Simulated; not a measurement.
# CoO2Ag2, PBE with spin-orbit coupling: a self-consistent calculation at fixed positions

Program: an electronic-structure code (development build), plane waves with its own PAW datasets. The cell is a known structure type with other elements put in, at an estimated volume. It was generated, and needn't be a real material.

## Input

Lengths are in Å, energies in eV and positions fractional. Keys for the starting density, mixing and convergence are left out.

```yaml
crystal:
  lattice:
    - [0.0, 2.94958269, 0.0]
    - [2.55443625, -1.47479135, 0.0]
    - [-0.85147167, 1.47479135, -8.12610095]
  atoms:
    - { symbol: Co, position: [0.0, 0.0, 0.0], spin: 3, spin_axis: [-0.10255, 0.17763, -0.97874] }
    - { symbol: O, position: [0.3894, 0.6521, 0.8733] }
    - { symbol: O, position: [0.6106, 0.3479, 0.1267] }
    - { symbol: Ag, position: [0.7911, 0.22333, 0.64113] }
    - { symbol: Ag, position: [0.2089, 0.77667, 0.35887] }
kpoints:
  mp_grid: { grid: [7, 7, 3], shift: [0.0, 0.0, 0.5] }
magnetization:
  noncollinear: true
  spin_orbit: true
scf:
  occupations: { method: fermi_dirac }
hamiltonian:
  pseudopotentials: { kind: paw_fr }
  xc: pbe
basis:
  ecutwfc: 420
```

## Result

- Free energy: -21444.6442 eV per cell, -4288.9288 eV per atom (its zero depends on the PAW datasets)
- Energy extrapolated to zero smearing: -21444.6101 eV per cell
- Valence electrons: 67
- k-points at the start of the run: 74
- Spin: spinor wavefunctions, with every site's spin moment under 0.01 μB

Electrons near each atom are the smooth valence density's integral over a sphere (radii in Å: Co 1.39, O 0.95, Ag 1.40). The spheres may overlap, only waves up to 11 Å⁻¹ are summed, and the values aren't ionic charges.

| Atom | Electrons |
|---|---|
| Co 1 | 17.27 |
| O 2 | 5.59 |
| O 3 | 5.59 |
| Ag 4 | 18.00 |
| Ag 5 | 18.00 |

Long-wave Fourier components of the smooth valence density, as its integral over the cell times exp(-iG·r), in electrons:

| h k l | d, Å | Re | Im |
|---|---|---|---|
| 0 0 1 | 8.126 | 1.66 | 0.00 |
| 0 0 2 | 4.063 | 7.98 | 0.00 |
| 0 0 3 | 2.709 | 26.4 | 0.00 |
| 0 1 0 | 2.541 | 10.6 | 0.00 |
| 1 -1 1 | 2.541 | 11.0 | 0.00 |
| 1 0 0 | 2.541 | 11.0 | 0.00 |
| 0 1 -1 | 2.500 | -6.18 | 0.00 |
| 1 -1 0 | 2.500 | -9.06 | 0.00 |
| 1 0 1 | 2.500 | -9.06 | 0.00 |
| 0 1 1 | 2.356 | 17.1 | 0.00 |
| 1 -1 2 | 2.356 | 15.6 | 0.00 |
| 1 0 -1 | 2.356 | 15.6 | 0.00 |
| 0 1 -2 | 2.263 | 34.5 | 0.00 |
| 1 -1 -1 | 2.263 | 32.6 | 0.00 |

This state isn't known to be the ground state.
